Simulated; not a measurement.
# W3NIn, r2SCAN with spin-orbit coupling: a self-consistent calculation at fixed positions

Program: an electronic-structure code (development build), plane waves with its own PAW datasets. The cell is a known structure type with other elements put in, then strained and with its atoms displaced. It was generated, and needn't be a real material.

## Input

Lengths are in Å, energies in eV and positions fractional. Keys for the starting density, mixing and convergence are left out.

```yaml
crystal:
  lattice:
    - [4.290753, 0.028493, -0.100918]
    - [0.028493, 4.322458, -0.100735]
    - [-0.100918, -0.100735, 4.248318]
  atoms:
    - { symbol: W, position: [0.529929, 0.483101, 0.005076], spin: 1, spin_axis: [-0.02374, -0.0237, 0.99944] }
    - { symbol: W, position: [0.958667, 0.495847, 0.519785], spin: 1, spin_axis: [-0.02374, -0.0237, 0.99944] }
    - { symbol: W, position: [0.454181, 0.04394, 0.493271], spin: 1, spin_axis: [-0.02374, -0.0237, 0.99944] }
    - { symbol: "N", position: [0.485201, 0.465691, 0.537473] }
    - { symbol: In, position: [0.025259, 0.013152, 0.025932] }
kpoints:
  mp_grid: { grid: [4, 4, 4], shift: [0.0, 0.0, 0.5] }
magnetization:
  noncollinear: true
  spin_orbit: true
scf:
  occupations: { method: fermi_dirac }
hamiltonian:
  pseudopotentials: { kind: paw_fr }
  xc: r2scan
basis:
  ecutwfc: 500
```

## Result

- Free energy: -37103.5289 eV per cell, -7420.7058 eV per atom (its zero depends on the PAW datasets)
- Energy extrapolated to zero smearing: -37103.4856 eV per cell
- Valence electrons: 60
- k-points at the start of the run: 64
- Spin: spinor wavefunctions, with every site's spin moment under 0.01 μB

Electrons near each atom are the smooth valence density's integral over a sphere (radii in Å: W 1.40, N 1.02, In 1.40). The spheres may overlap, only waves up to 11 Å⁻¹ are summed, and the values aren't ionic charges.

| Atom | Electrons |
|---|---|
| W 1 | 12.60 |
| W 2 | 12.53 |
| W 3 | 12.81 |
| N 4 | 5.38 |
| In 5 | 11.71 |

Long-wave Fourier components of the smooth valence density, as its integral over the cell times exp(-iG·r), in electrons:

| h k l | d, Å | Re | Im |
|---|---|---|---|
| 0 1 0 | 4.319 | -4.60 | -5.84 |
| 1 0 0 | 4.287 | -4.15 | -0.26 |
| 0 0 1 | 4.241 | -4.20 | -0.14 |
| 0 1 -1 | 3.099 | 3.54 | 4.71 |
| 1 0 -1 | 3.088 | 3.78 | 1.35 |
| 1 1 0 | 3.060 | 3.43 | -3.68 |
| 1 -1 0 | 3.025 | 4.56 | -9.04 |
| 0 1 1 | 2.958 | 3.49 | -1.42 |
| 1 0 1 | 2.947 | 2.94 | 0.14 |
| 1 1 -1 | 2.564 | 21.4 | -0.15 |
| 1 -1 -1 | 2.463 | 18.9 | 3.51 |
| 1 -1 1 | 2.462 | 18.9 | 1.56 |
| 1 1 1 | 2.407 | 18.8 | -2.02 |
| 0 2 0 | 2.159 | 20.1 | -1.18 |

This state isn't known to be the ground state.
